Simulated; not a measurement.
# SrAs2Ir4, r2SCAN: a self-consistent calculation at fixed positions

Program: an electronic-structure code (development build), plane waves with its own PAW datasets. The cell is a known structure type with other elements put in, at an estimated volume. It was generated, and needn't be a real material.

## Input

Lengths are in Å, energies in eV and positions fractional. Keys for the starting density, mixing and convergence are left out.

```yaml
crystal:
  lattice:
    - [2.14746, 3.719506, 0.0]
    - [-2.14746, 3.719506, 0.0]
    - [0.0, -2.479671, 7.988298]
  atoms:
    - { symbol: Sr, position: [0.0, 0.0, 0.0] }
    - { symbol: As, position: [0.2474, 0.2474, 0.7422] }
    - { symbol: As, position: [0.7526, 0.7526, 0.2578] }
    - { symbol: Ir, position: [0.1434, 0.1434, 0.4302] }
    - { symbol: Ir, position: [0.8566, 0.8566, 0.5698] }
    - { symbol: Ir, position: [0.4385, 0.4385, 0.3155] }
    - { symbol: Ir, position: [0.5615, 0.5615, 0.6845] }
kpoints:
  mp_grid: { grid: [5, 5, 3], shift: [0.0, 0.0, 0.0] }
magnetization:
  spin_polarized: false
scf:
  occupations: { method: fermi_dirac }
  lower_state_search: "off"
hamiltonian:
  pseudopotentials: { kind: paw }
  xc: r2scan
basis:
  ecutwfc: 500
```

## Result

- Free energy: -61080.3350 eV per cell, -8725.7621 eV per atom (its zero depends on the PAW datasets)
- Energy extrapolated to zero smearing: -61080.2474 eV per cell
- Valence electrons: 108
- k-points at the start of the run: 24
- Spin: not polarised

Electrons near each atom are the smooth valence density's integral over a sphere (radii in Å: Sr 1.40, As 1.40, Ir 1.40). The spheres may overlap, only waves up to 11 Å⁻¹ are summed, and the values aren't ionic charges.

| Atom | Electrons |
|---|---|
| Sr 1 | 8.04 |
| As 2 | 14.41 |
| As 3 | 14.41 |
| Ir 4 | 16.21 |
| Ir 5 | 16.21 |
| Ir 6 | 16.16 |
| Ir 7 | 16.16 |

Long-wave Fourier components of the smooth valence density, as its integral over the cell times exp(-iG·r), in electrons:

| h k l | d, Å | Re | Im |
|---|---|---|---|
| 0 0 1 | 7.988 | -33.6 | 0.00 |
| 0 0 2 | 3.994 | -18.3 | 0.00 |
| 1 1 -1 | 3.675 | -1.22 | 0.00 |
| 0 1 0 | 3.675 | -1.22 | 0.00 |
| 1 0 0 | 3.675 | -1.22 | 0.00 |
| 1 1 0 | 3.552 | -5.37 | 0.00 |
| 0 1 -1 | 3.552 | -5.37 | 0.00 |
| 1 0 -1 | 3.552 | -5.37 | 0.00 |
| 1 1 -2 | 3.160 | 7.20 | 0.00 |
| 0 1 1 | 3.160 | 7.20 | 0.00 |
| 1 0 1 | 3.160 | 7.20 | 0.00 |
| 0 1 -2 | 2.938 | 9.06 | 0.00 |
| 1 0 -2 | 2.938 | 9.06 | 0.00 |
| 1 1 1 | 2.938 | 9.06 | 0.00 |

This state isn't known to be the ground state.
